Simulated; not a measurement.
# PtFe3N, ωPBEh: a self-consistent calculation at fixed positions

Program: an electronic-structure code (development build), plane waves with its own PAW datasets. The cell is a known structure type with other elements put in, at an estimated volume. It was generated, and needn't be a real material.

## Input

Lengths are in Å, energies in eV and positions fractional. Keys for the starting density, mixing and convergence are left out.

```yaml
crystal:
  lattice:
    - [3.82563607, 0.0, 0.0]
    - [0.0, 3.82563607, 0.0]
    - [0.0, 0.0, 3.82563607]
  atoms:
    - { symbol: Pt, position: [0.0, 0.0, 0.0] }
    - { symbol: Fe, position: [0.0, 0.5, 0.5], spin: 4.0 }
    - { symbol: Fe, position: [0.5, 0.0, 0.5], spin: 4.0 }
    - { symbol: Fe, position: [0.5, 0.5, 0.0], spin: 4.0 }
    - { symbol: "N", position: [0.5, 0.5, 0.5] }
kpoints:
  mp_grid: { grid: [5, 5, 5], shift: [0, 0, 0] }
magnetization:
  spin_polarized: true
scf:
  occupations: { method: fermi_dirac }
hamiltonian:
  pseudopotentials: { kind: paw }
  xc: wpbeh
basis:
  ecutwfc: 420
```

## Result

- Free energy: -26338.0680 eV per cell, -5267.6136 eV per atom (its zero depends on the PAW datasets)
- Energy extrapolated to zero smearing: -26338.0584 eV per cell
- Valence electrons: 71
- k-points at the start of the run: 10
- Spin: collinear
- Total spin moment of the cell: about 9.0 μB

Electrons near each atom are the smooth valence density's integral over a sphere (radii in Å: Pt 1.40, Fe 1.40, N 1.02). The spheres may overlap, only waves up to 11 Å⁻¹ are summed, and the values aren't ionic charges. The spin moments are the program's own, from other spheres that don't overlap.

| Atom | Electrons | Spin moment, μB |
|---|---|---|
| Pt 1 | 17.21 | 0.35 |
| Fe 2 | 16.24 | 2.72 |
| Fe 3 | 16.20 | 2.95 |
| Fe 4 | 16.24 | 2.72 |
| N 5 | 5.31 | -0.01 |

Long-wave Fourier components of the smooth valence density, as its integral over the cell times exp(-iG·r), in electrons:

| h k l | d, Å | Re | Im |
|---|---|---|---|
| 0 0 1 | 3.826 | -3.51 | 0.00 |
| 0 1 0 | 3.826 | -3.61 | 0.00 |
| 1 0 0 | 3.826 | -3.51 | 0.00 |
| 0 1 1 | 2.705 | 2.17 | 0.00 |
| 0 1 -1 | 2.705 | 2.17 | 0.00 |
| 1 0 1 | 2.705 | 2.13 | 0.00 |
| 1 0 -1 | 2.705 | 2.13 | 0.00 |
| 1 1 0 | 2.705 | 2.17 | 0.00 |
| 1 -1 0 | 2.705 | 2.17 | 0.00 |
| 1 1 1 | 2.209 | 32.5 | 0.00 |
| 1 1 -1 | 2.209 | 32.5 | 0.00 |
| 1 -1 1 | 2.209 | 32.5 | 0.00 |
| 1 -1 -1 | 2.209 | 32.5 | 0.00 |
| 0 0 2 | 1.913 | 31.9 | 0.00 |

This state isn't known to be the ground state. A hybrid can settle in a wrong state on a partly filled d or f shell, so these values are doubtful.
